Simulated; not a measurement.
# CoCa2N2, r2SCANh: a self-consistent calculation at fixed positions

Program: an electronic-structure code (development build), plane waves with its own PAW datasets. The cell is a known structure type with other elements put in, at an estimated volume. It was generated, and needn't be a real material.

## Input

Lengths are in Å, energies in eV and positions fractional. Keys for the starting density, mixing and convergence are left out.

```yaml
crystal:
  lattice:
    - [0.0, 3.54036177, 0.0]
    - [3.54036177, 0.0, 0.0]
    - [1.77018038, 1.77018038, -6.25295873]
  atoms:
    - { symbol: Co, position: [0.0, 0.0, 0.0], spin: 3.0 }
    - { symbol: Ca, position: [0.336, 0.336, 0.328], spin: 0.0 }
    - { symbol: Ca, position: [0.664, 0.664, 0.672], spin: 0.0 }
    - { symbol: "N", position: [0.1455, 0.1455, 0.709], spin: 0.0 }
    - { symbol: "N", position: [0.8545, 0.8545, 0.291], spin: 0.0 }
kpoints:
  mp_grid: { grid: [3, 3, 2], shift: [0, 0, 0] }
magnetization:
  spin_polarized: true
scf:
  occupations: { method: cold, width: 0.0122 }
hamiltonian:
  pseudopotentials: { kind: paw }
  xc: r2scanh
basis:
  ecutwfc: 500
```

## Result

The hybrid ran on the mesh above. Its free energy and density were then corrected to a 5×5×3 mesh, by adding the change that an r2SCAN run showed between the two meshes.

- Free energy: -9547.1561 eV per cell, -1909.4312 eV per atom (its zero depends on the PAW datasets)
- Valence electrons: 47
- k-points at the start of the run: 8
- Spin: collinear
- Total spin moment of the cell: about 3.0 μB

Electrons near each atom are the smooth valence density's integral over a sphere (radii in Å: Co 1.39, Ca 1.40, N 1.02). The spheres may overlap, only waves up to 11 Å⁻¹ are summed, and the values aren't ionic charges. The spin moments are the program's own, from other spheres that don't overlap.

| Atom | Electrons | Spin moment, μB |
|---|---|---|
| Co 1 | 16.94 | 2.25 |
| Ca 2 | 8.63 | 0.01 |
| Ca 3 | 8.63 | 0.01 |
| N 4 | 4.89 | 0.21 |
| N 5 | 4.89 | 0.21 |

Long-wave Fourier components of the smooth valence density, as its integral over the cell times exp(-iG·r), in electrons:

| h k l | d, Å | Re | Im |
|---|---|---|---|
| 0 0 1 | 6.253 | 5.24 | 0.00 |
| 0 1 0 | 3.406 | 11.6 | 0.00 |
| 0 1 1 | 3.406 | 11.6 | 0.00 |
| 1 0 0 | 3.406 | 11.6 | 0.00 |
| 1 0 1 | 3.406 | 11.6 | 0.00 |
| 0 0 2 | 3.127 | -0.33 | 0.00 |
| 0 1 2 | 2.699 | 16.1 | 0.00 |
| 0 1 -1 | 2.699 | 16.1 | 0.00 |
| 1 0 2 | 2.699 | 16.1 | 0.00 |
| 1 0 -1 | 2.699 | 16.1 | 0.00 |
| 1 1 1 | 2.503 | 26.5 | 0.00 |
| 1 -1 0 | 2.503 | 26.5 | 0.00 |
| 1 1 0 | 2.324 | 5.10 | 0.00 |
| 1 -1 1 | 2.324 | 5.10 | 0.00 |

This state isn't known to be the ground state. A hybrid can settle in a wrong state on a partly filled d or f shell, so these values are doubtful.
